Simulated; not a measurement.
# TeO2Pr2, PBE: a self-consistent calculation at fixed positions

Program: an electronic-structure code (development build), plane waves with its own PAW datasets. The cell is a known structure type with other elements put in, then strained and with its atoms displaced. It was generated, and needn't be a real material.

## Input

Lengths are in Å, energies in eV and positions fractional. Keys for the starting density, mixing and convergence are left out.

```yaml
crystal:
  lattice:
    - [-0.031536, 4.00031, 0.07027]
    - [4.127641, -0.031536, 0.04401]
    - [1.978477, 1.873298, -6.321587]
  atoms:
    - { symbol: Te, position: [0.003053, 0.010099, 0.999132] }
    - { symbol: O, position: [0.231935, 0.732699, 0.516572] }
    - { symbol: O, position: [0.748193, 0.241559, 0.50114] }
    - { symbol: Pr, position: [0.339916, 0.340924, 0.317684] }
    - { symbol: Pr, position: [0.661333, 0.644261, 0.679325] }
kpoints:
  mp_grid: { grid: [5, 5, 3], shift: [0.5, 0.5, 0.0] }
magnetization:
  spin_polarized: false
scf:
  occupations: { method: fermi_dirac }
  lower_state_search: "off"
hamiltonian:
  pseudopotentials: { kind: paw }
  xc: pbe
basis:
  ecutwfc: 420
```

## Result

- Free energy: -21992.1637 eV per cell, -4398.4327 eV per atom (its zero depends on the PAW datasets)
- Energy extrapolated to zero smearing: -21991.7091 eV per cell
- Valence electrons: 54
- k-points at the start of the run: 38
- Spin: not polarised

Electrons near each atom are the smooth valence density's integral over a sphere (radii in Å: Te 1.40, O 0.95, Pr 1.40). The spheres may overlap, only waves up to 11 Å⁻¹ are summed, and the values aren't ionic charges.

| Atom | Electrons |
|---|---|
| Te 1 | 14.17 |
| O 2 | 5.71 |
| O 3 | 5.70 |
| Pr 4 | 10.46 |
| Pr 5 | 10.53 |

Long-wave Fourier components of the smooth valence density, as its integral over the cell times exp(-iG·r), in electrons:

| h k l | d, Å | Re | Im |
|---|---|---|---|
| 0 0 1 | 6.375 | -6.10 | 0.64 |
| 0 1 0 | 3.951 | 2.39 | -1.18 |
| 0 1 1 | 3.901 | 3.76 | -1.11 |
| 1 0 0 | 3.854 | 3.96 | -0.15 |
| 1 0 1 | 3.777 | 3.24 | -0.21 |
| 0 0 2 | 3.187 | 11.3 | -1.09 |
| 0 1 -1 | 2.994 | 21.2 | -0.14 |
| 1 0 -1 | 2.965 | 19.5 | -0.48 |
| 0 1 2 | 2.929 | 20.7 | 0.20 |
| 1 -1 0 | 2.895 | 10.9 | 0.02 |
| 1 0 2 | 2.862 | 19.0 | 0.10 |
| 1 1 1 | 2.849 | 10.6 | -0.91 |
| 1 -1 -1 | 2.646 | 12.2 | 0.90 |
| 1 1 0 | 2.641 | 12.9 | 0.36 |

This state isn't known to be the ground state.
